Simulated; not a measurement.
# IrCl2, a composed functional: a self-consistent calculation at fixed positions

Program: an electronic-structure code (development build), plane waves with its own PAW datasets. The cell is a known structure type with other elements put in, then strained and with its atoms displaced. It was generated, and needn't be a real material.

## Input

Lengths are in Å, energies in eV and positions fractional. Keys for the starting density, mixing and convergence are left out.

```yaml
crystal:
  lattice:
    - [3.549522, 0.022941, 0.021612]
    - [-1.754894, 3.134303, -0.006681]
    - [0.022002, -2.089411, 5.674813]
  atoms:
    - { symbol: Ir, position: [0.001979, 0.986218, 0.992747] }
    - { symbol: Cl, position: [0.249773, 0.51295, 0.753739] }
    - { symbol: Cl, position: [0.751748, 0.489727, 0.23781] }
kpoints:
  mp_grid: { grid: [4, 4, 2], shift: [0, 0, 0] }
magnetization:
  spin_polarized: false
scf:
  occupations: { method: gaussian, width: 0.1231 }
hamiltonian:
  pseudopotentials: { kind: paw }
  xc: { exchange: pbe, correlation: pbe, exx: { coeff: 0.116 } }
basis:
  ecutwfc: 420
```

## Result

The hybrid ran on the mesh above. Its free energy and density were then corrected to a 6×6×3 mesh, by adding the change that a PBE run showed between the two meshes.

- Free energy: -14093.9530 eV per cell, -4697.9843 eV per atom (its zero depends on the PAW datasets)
- Valence electrons: 31
- k-points at the start of the run: 20
- Spin: not polarised

Electrons near each atom are the smooth valence density's integral over a sphere (radii in Å: Ir 1.40, Cl 1.28). The spheres may overlap, only waves up to 11 Å⁻¹ are summed, and the values aren't ionic charges.

| Atom | Electrons |
|---|---|
| Ir 1 | 15.82 |
| Cl 2 | 6.27 |
| Cl 3 | 6.25 |

Long-wave Fourier components of the smooth valence density, as its integral over the cell times exp(-iG·r), in electrons:

| h k l | d, Å | Re | Im |
|---|---|---|---|
| 0 0 1 | 5.677 | 15.0 | 0.67 |
| 0 1 -1 | 3.092 | 10.4 | 0.41 |
| 1 0 0 | 3.064 | 10.2 | -0.12 |
| 1 -1 0 | 3.021 | 9.42 | -1.00 |
| 0 1 0 | 2.953 | 3.05 | 0.92 |
| 1 0 -1 | 2.909 | 3.07 | -0.36 |
| 1 -1 1 | 2.900 | 3.04 | -0.72 |
| 0 0 2 | 2.839 | 3.12 | 0.54 |
| 0 1 -2 | 2.527 | 13.3 | -0.35 |
| 1 0 1 | 2.525 | 13.2 | 0.39 |
| 1 -1 -1 | 2.482 | 12.9 | -1.29 |
| 0 1 1 | 2.314 | 6.72 | 0.97 |
| 1 -1 2 | 2.293 | 7.09 | -0.06 |
| 1 0 -2 | 2.282 | 6.67 | -0.72 |

This state isn't known to be the ground state.
